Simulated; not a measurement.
# S4CoMo2, PBE: a self-consistent calculation at fixed positions

Program: an electronic-structure code (development build), plane waves with its own PAW datasets. The cell is a crystal's, with a point defect. It was generated, and needn't be a real material.

## Input

Lengths are in Å, energies in eV and positions fractional. Keys for the starting density, mixing and convergence are left out.

```yaml
crystal:
  lattice:
    - [-0.007832, 3.213784, -0.047582]
    - [3.665372, -1.690676, 5.155796]
    - [2.856552, 0.068141, -5.154455]
  atoms:
    - { symbol: S, position: [0.98543, 0.98032, 0.983016] }
    - { symbol: S, position: [0.339354, 0.723235, 0.020955] }
    - { symbol: Co, position: [0.629167, 0.272039, 0.978791] }
    - { symbol: S, position: [0.099272, 0.210757, 0.442112] }
    - { symbol: S, position: [0.903435, 0.779406, 0.548464] }
    - { symbol: Mo, position: [0.235339, 0.50769, 0.306165] }
    - { symbol: Mo, position: [0.764869, 0.472939, 0.677777] }
kpoints:
  mp_grid: { grid: [6, 3, 4], shift: [0.0, 0.5, 0.0] }
magnetization:
  spin_polarized: false
scf:
  occupations: { method: fermi_dirac }
  lower_state_search: "off"
hamiltonian:
  pseudopotentials: { kind: paw }
  xc: pbe
basis:
  ecutwfc: 420
```

## Result

- Free energy: -18645.5039 eV per cell, -2663.6434 eV per atom (its zero depends on the PAW datasets)
- Energy extrapolated to zero smearing: -18645.4256 eV per cell
- Valence electrons: 69
- k-points at the start of the run: 38
- Spin: not polarised

Electrons near each atom are the smooth valence density's integral over a sphere (radii in Å: S 1.32, Co 1.39, Mo 1.40). The spheres may overlap, only waves up to 11 Å⁻¹ are summed, and the values aren't ionic charges.

| Atom | Electrons |
|---|---|
| S 1 | 5.48 |
| S 2 | 5.51 |
| Co 3 | 16.74 |
| S 4 | 5.74 |
| S 5 | 5.71 |
| Mo 6 | 13.07 |
| Mo 7 | 13.12 |

Long-wave Fourier components of the smooth valence density, as the integral over the cell of the density times exp(-iG·r), in electrons:

| h k l | d, Å | Re | Im |
|---|---|---|---|
| 0 1 0 | 5.689 | -19.4 | -11.5 |
| 0 0 1 | 5.319 | 6.59 | 1.16 |
| 0 1 -1 | 5.143 | 6.59 | -10.2 |
| 0 1 1 | 3.250 | 7.71 | -8.81 |
| 0 2 -1 | 3.130 | -9.06 | 4.22 |
| 1 -1 0 | 3.107 | -6.57 | -8.27 |
| 1 0 0 | 3.077 | -1.67 | 7.21 |
| 0 1 -2 | 2.943 | 5.87 | -9.87 |
| 1 -1 1 | 2.849 | 6.49 | -8.70 |
| 0 2 0 | 2.845 | -1.91 | 4.64 |
| 1 0 -1 | 2.792 | 3.97 | 7.15 |
| 0 0 2 | 2.659 | 9.52 | 2.21 |
| 0 2 -2 | 2.571 | -23.9 | 4.63 |
| 1 0 1 | 2.551 | -24.0 | 5.49 |

This state isn't known to be the ground state. Spin polarisation was switched off, and a magnetic state may lie much lower.
